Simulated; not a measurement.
# MnO3La, LDA: a self-consistent calculation at fixed positions

Program: an electronic-structure code (development build), plane waves with its own PAW datasets. The cell is a known structure type with other elements put in, then strained and with its atoms displaced. It was generated, and needn't be a real material.

## Input

Lengths are in Å, energies in eV and positions fractional. Keys for the starting density, mixing and convergence are left out.

```yaml
crystal:
  lattice:
    - [3.96215, -0.135976, 0.064919]
    - [-0.135976, 3.892505, 0.010721]
    - [0.064919, 0.010721, 4.016081]
  atoms:
    - { symbol: Mn, position: [0.505378, 0.512219, 0.490079] }
    - { symbol: O, position: [0.469117, 0.433934, 0.006627] }
    - { symbol: O, position: [0.001461, 0.48343, 0.473943] }
    - { symbol: O, position: [0.477417, 0.987133, 0.45841] }
    - { symbol: La, position: [0.998621, 0.989362, 0.027949] }
kpoints:
  mp_grid: { grid: [5, 5, 5], shift: [0.5, 0.5, 0.0] }
magnetization:
  spin_polarized: true
scf:
  occupations: { method: fermi_dirac }
hamiltonian:
  pseudopotentials: { kind: paw }
  xc: lda
basis:
  ecutwfc: 420
```

## Result

- Free energy: -11588.1945 eV per cell, -2317.6389 eV per atom (its zero depends on the PAW datasets)
- Energy extrapolated to zero smearing: -11588.1739 eV per cell
- Valence electrons: 44
- k-points at the start of the run: 63
- Spin: collinear
- Total spin moment of the cell: about 3.7 μB

Electrons near each atom are the smooth valence density's integral over a sphere (radii in Å: Mn 1.40, O 0.95, La 1.40). The spheres may overlap, only waves up to 11 Å⁻¹ are summed, and the values aren't ionic charges. The spin moments are the program's own, from other spheres that don't overlap.

| Atom | Electrons | Spin moment, μB |
|---|---|---|
| Mn 1 | 15.28 | 2.86 |
| O 2 | 5.63 | 0.05 |
| O 3 | 5.64 | 0.07 |
| O 4 | 5.67 | 0.08 |
| La 5 | 8.11 | 0.01 |

Long-wave Fourier components of the smooth valence density, as its integral over the cell times exp(-iG·r), in electrons:

| h k l | d, Å | Re | Im |
|---|---|---|---|
| 0 0 1 | 4.014 | -10.9 | -4.20 |
| 1 0 0 | 3.953 | -10.9 | -1.32 |
| 0 1 0 | 3.885 | -10.6 | -0.91 |
| 1 -1 0 | 2.873 | 9.27 | -0.51 |
| 1 0 1 | 2.864 | 9.03 | 0.02 |
| 0 1 1 | 2.802 | 9.50 | -2.44 |
| 0 1 -1 | 2.782 | 9.33 | -1.90 |
| 1 0 -1 | 2.772 | 9.04 | -1.07 |
| 1 1 0 | 2.680 | 7.97 | 0.23 |
| 1 -1 1 | 2.357 | 4.43 | -1.09 |
| 1 -1 -1 | 2.316 | 4.28 | -1.92 |
| 1 1 1 | 2.257 | 3.18 | 4.64 |
| 1 1 -1 | 2.201 | 3.33 | 3.62 |
| 0 0 2 | 2.007 | 17.3 | 2.66 |

This state isn't known to be the ground state.
